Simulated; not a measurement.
# CH4, r2SCAN: a self-consistent calculation at fixed positions

Program: an electronic-structure code (development build), plane waves with its own PAW datasets. The system is an isolated atom, molecule or cluster in a periodic box.

## Input

Lengths are in Å, energies in eV and positions fractional. Keys for the starting density, mixing and convergence are left out.

```yaml
crystal:
  lattice:
    - [12.202133, 0.0, 0.0]
    - [0.0, 12.388325, 0.0]
    - [0.0, 0.0, 12.456524]
  atoms:
    - { symbol: C, position: [0.474184604, 0.521423786, 0.498938214] }
    - { symbol: H, position: [0.455139004, 0.565856991, 0.56823388] }
    - { symbol: H, position: [0.559232416, 0.511088522, 0.49412706] }
    - { symbol: H, position: [0.440767584, 0.434143009, 0.502472134] }
    - { symbol: H, position: [0.443538431, 0.560461288, 0.43176612] }
kpoints:
  mp_grid: { grid: [1, 1, 1], shift: [0.0, 0.0, 0.0] }
magnetization:
  spin_polarized: false
scf:
  occupations: { method: fermi_dirac, width: 0.0101 }
  lower_state_search: "off"
hamiltonian:
  pseudopotentials: { kind: paw }
  xc: r2scan
basis:
  ecutwfc: 500
```

## Result

- Free energy: -316.5037 eV per cell, -63.3007 eV per atom (its zero depends on the PAW datasets)
- Energy extrapolated to zero smearing: -316.5037 eV per cell
- Valence electrons: 8
- k-points at the start of the run: 1
- Spin: not polarised

Electrons near each atom are the smooth valence density's integral over a sphere (radii in Å: C 1.06, H 0.66). The spheres may overlap, only waves up to 11 Å⁻¹ are summed, and the values aren't ionic charges.

| Atom | Electrons |
|---|---|
| C 1 | 4.69 |
| H 2 | 0.93 |
| H 3 | 0.93 |
| H 4 | 0.80 |
| H 5 | 0.94 |

Long-wave Fourier components of the smooth valence density, as its integral over the cell times exp(-iG·r), in electrons:

| h k l | d, Å | Re | Im |
|---|---|---|---|
| 0 0 1 | 12.457 | -7.61 | -0.05 |
| 0 1 0 | 12.388 | -7.52 | 0.94 |
| 1 0 0 | 12.202 | -7.49 | -1.24 |
| 0 1 1 | 8.784 | 7.16 | -0.81 |
| 0 1 -1 | 8.784 | 7.15 | -0.91 |
| 1 0 1 | 8.717 | 7.12 | 1.19 |
| 1 0 -1 | 8.717 | 7.13 | 1.12 |
| 1 1 0 | 8.693 | 7.18 | 0.23 |
| 1 -1 0 | 8.693 | 6.90 | 2.03 |
| 1 1 1 | 7.129 | -6.81 | -0.28 |
| 1 1 -1 | 7.129 | -6.84 | -0.19 |
| 1 -1 1 | 7.129 | -6.58 | -1.91 |
| 1 -1 -1 | 7.129 | -6.59 | -1.84 |
| 0 0 2 | 6.228 | 6.56 | 0.08 |

This state isn't known to be the ground state.
